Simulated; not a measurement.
# Cu, a composed functional: a self-consistent calculation at fixed positions

Program: an electronic-structure code (development build), plane waves with its own PAW datasets. The system is an isolated atom, molecule or cluster in a periodic box.

## Input

Lengths are in Å, energies in eV and positions fractional. Keys for the starting density, mixing and convergence are left out.

```yaml
crystal:
  lattice:
    - [10.581459, 0.0, 0.0]
    - [0.0, 11.789564, 0.0]
    - [0.0, 0.0, 8.716473]
  atoms:
    - { symbol: Cu, position: [0.82596, 0.387933, 0.337281] }
kpoints:
  mp_grid: { grid: [1, 1, 1], shift: [0.0, 0.0, 0.0] }
magnetization:
  spin_polarized: false
scf:
  occupations: { method: gaussian, width: 0.2088 }
  lower_state_search: "off"
hamiltonian:
  pseudopotentials: { kind: paw }
  xc: { exchange: r2scan, correlation: pbesol }
basis:
  ecutwfc: 500
```

## Result

- Free energy: -6631.5127 eV per cell, -6631.5127 eV per atom (its zero depends on the PAW datasets)
- Energy extrapolated to zero smearing: -6631.4538 eV per cell
- Valence electrons: 19
- k-points at the start of the run: 1
- Spin: not polarised

Electrons near each atom are the smooth valence density's integral over a sphere (radii in Å: Cu 1.40). The spheres may overlap, only waves up to 11 Å⁻¹ are summed, and the values aren't ionic charges.

| Atom | Electrons |
|---|---|
| Cu 1 | 17.93 |

Long-wave Fourier components of the smooth valence density, as its integral over the cell times exp(-iG·r), in electrons:

| h k l | d, Å | Re | Im |
|---|---|---|---|
| 0 1 0 | 11.790 | -14.2 | -12.0 |
| 1 0 0 | 10.582 | 8.50 | 16.4 |
| 0 0 1 | 8.716 | -9.53 | -15.6 |
| 1 1 0 | 7.875 | 4.08 | -17.7 |
| 1 -1 0 | 7.875 | -16.8 | -6.89 |
| 0 1 1 | 7.009 | -2.78 | 17.7 |
| 0 1 -1 | 7.009 | 17.0 | -5.61 |
| 1 0 1 | 6.728 | 9.25 | -15.3 |
| 1 0 -1 | 6.728 | -17.8 | -1.27 |
| 0 2 0 | 5.895 | 2.84 | 17.3 |
| 1 1 1 | 5.843 | -16.6 | 5.54 |
| 1 1 -1 | 5.843 | 12.5 | 12.3 |
| 1 -1 1 | 5.843 | 2.77 | 17.3 |
| 1 -1 -1 | 5.843 | 14.1 | -10.4 |

This state isn't known to be the ground state.
